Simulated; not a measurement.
# ZnLa, PBE with spin-orbit coupling: a self-consistent calculation at fixed positions

Program: an electronic-structure code (development build), plane waves with its own PAW datasets. The cell is a known structure type with other elements put in, at an estimated volume. It was generated, and needn't be a real material.

## Input

Lengths are in Å, energies in eV and positions fractional. Keys for the starting density, mixing and convergence are left out.

```yaml
crystal:
  lattice:
    - [3.761643, 0.0, 0.0]
    - [0.0, 3.761643, 0.0]
    - [0.0, 0.0, 3.761643]
  atoms:
    - { symbol: Zn, position: [0.5, 0.5, 0.5] }
    - { symbol: La, position: [0.0, 0.0, 0.0] }
kpoints:
  mp_grid: { grid: [5, 5, 5], shift: [0.5, 0.5, 0.5] }
magnetization:
  noncollinear: true
  spin_orbit: true
scf:
  occupations: { method: fermi_dirac }
hamiltonian:
  pseudopotentials: { kind: paw_fr }
  xc: pbe
basis:
  ecutwfc: 420
```

## Result

- Free energy: -9575.1532 eV per cell, -4787.5766 eV per atom (its zero depends on the PAW datasets)
- Energy extrapolated to zero smearing: -9575.1075 eV per cell
- Valence electrons: 23
- k-points at the start of the run: 10
- Spin: spinor wavefunctions, with every site's spin moment under 0.01 μB

Electrons near each atom are the smooth valence density's integral over a sphere (radii in Å: Zn 1.40, La 1.40). The spheres may overlap, only waves up to 11 Å⁻¹ are summed, and the values aren't ionic charges.

| Atom | Electrons |
|---|---|
| Zn 1 | 11.19 |
| La 2 | 8.22 |

Long-wave Fourier components of the smooth valence density, as its integral over the cell times exp(-iG·r), in electrons:

| h k l | d, Å | Re | Im |
|---|---|---|---|
| 0 0 1 | 3.762 | -3.93 | 0.00 |
| 0 1 0 | 3.762 | -3.93 | 0.00 |
| 1 0 0 | 3.762 | -3.93 | 0.00 |
| 0 1 1 | 2.660 | 11.0 | 0.00 |
| 0 1 -1 | 2.660 | 11.0 | 0.00 |
| 1 0 1 | 2.660 | 11.0 | 0.00 |
| 1 0 -1 | 2.660 | 11.0 | 0.00 |
| 1 1 0 | 2.660 | 11.0 | 0.00 |
| 1 -1 0 | 2.660 | 11.0 | 0.00 |
| 1 1 1 | 2.172 | -4.79 | 0.00 |
| 1 1 -1 | 2.172 | -4.79 | 0.00 |
| 1 -1 1 | 2.172 | -4.79 | 0.00 |
| 1 -1 -1 | 2.172 | -4.79 | 0.00 |
| 0 0 2 | 1.881 | 7.16 | 0.00 |

This state isn't known to be the ground state.
